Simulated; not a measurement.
# Sr2Si4Ir4, r2SCAN: a self-consistent calculation at fixed positions

Program: an electronic-structure code (development build), plane waves with its own PAW datasets. The cell is a known structure type with other elements put in, then strained and with its atoms displaced. It was generated, and needn't be a real material.

## Input

Lengths are in Å, energies in eV and positions fractional. Keys for the starting density, mixing and convergence are left out.

```yaml
crystal:
  lattice:
    - [0.125, 5.262063, 3.571418]
    - [0.043259, -5.111774, 3.336922]
    - [5.755421, -0.028541, -3.30449]
  atoms:
    - { symbol: Sr, position: [0.980167, 5.0e-05, 0.979982] }
    - { symbol: Sr, position: [0.7334, 0.269978, 0.496723] }
    - { symbol: Si, position: [0.294473, 0.690025, 0.986544] }
    - { symbol: Si, position: [0.669855, 0.32696, 0.004474] }
    - { symbol: Si, position: [0.414812, 0.574728, 0.523343] }
    - { symbol: Si, position: [0.085716, 0.897438, 0.55719] }
    - { symbol: Ir, position: [0.34027, 0.372358, 0.730529] }
    - { symbol: Ir, position: [0.630165, 0.601842, 0.26539] }
    - { symbol: Ir, position: [0.363358, 0.872498, 0.748948] }
    - { symbol: Ir, position: [0.092781, 0.581411, 0.206844] }
kpoints:
  mp_grid: { grid: [4, 4, 3], shift: [0.5, 0.0, 0.0] }
magnetization:
  spin_polarized: false
scf:
  occupations: { method: fermi_dirac, width: 0.0147 }
  lower_state_search: "off"
hamiltonian:
  pseudopotentials: { kind: paw }
  xc: r2scan
basis:
  ecutwfc: 500
```

## Result

- Free energy: -57466.6087 eV per cell, -5746.6609 eV per atom (its zero depends on the PAW datasets)
- Energy extrapolated to zero smearing: -57466.6063 eV per cell
- Valence electrons: 104
- k-points at the start of the run: 24
- Spin: not polarised

Electrons near each atom are the smooth valence density's integral over a sphere (radii in Å: Sr 1.40, Si 1.40, Ir 1.40). The spheres may overlap, only waves up to 11 Å⁻¹ are summed, and the values aren't ionic charges.

| Atom | Electrons |
|---|---|
| Sr 1 | 8.01 |
| Sr 2 | 8.01 |
| Si 3 | 4.03 |
| Si 4 | 4.01 |
| Si 5 | 4.32 |
| Si 6 | 4.44 |
| Ir 7 | 16.31 |
| Ir 8 | 16.09 |
| Ir 9 | 16.73 |
| Ir 10 | 16.18 |

Long-wave Fourier components of the smooth valence density, as its integral over the cell times exp(-iG·r), in electrons:

| h k l | d, Å | Re | Im |
|---|---|---|---|
| 0 0 1 | 5.834 | 0.76 | 2.89 |
| 1 0 0 | 5.346 | -10.3 | -15.0 |
| 1 -1 0 | 5.183 | -1.39 | -1.07 |
| 0 1 0 | 5.136 | -19.7 | 10.9 |
| 1 0 -1 | 5.136 | -15.0 | 11.6 |
| 0 1 -1 | 5.007 | -8.51 | -17.4 |
| 1 -1 1 | 3.902 | -1.52 | 2.49 |
| 1 -1 -1 | 3.848 | 4.50 | 1.29 |
| 1 1 -1 | 3.448 | 0.16 | -0.33 |
| 1 0 1 | 3.318 | 28.9 | -17.9 |
| 0 1 1 | 3.250 | 14.6 | 24.1 |
| 1 0 -2 | 3.168 | 22.5 | 22.0 |
| 0 1 -2 | 3.152 | 18.3 | -20.1 |
| 2 -1 0 | 3.064 | -3.19 | 8.56 |

This state isn't known to be the ground state.
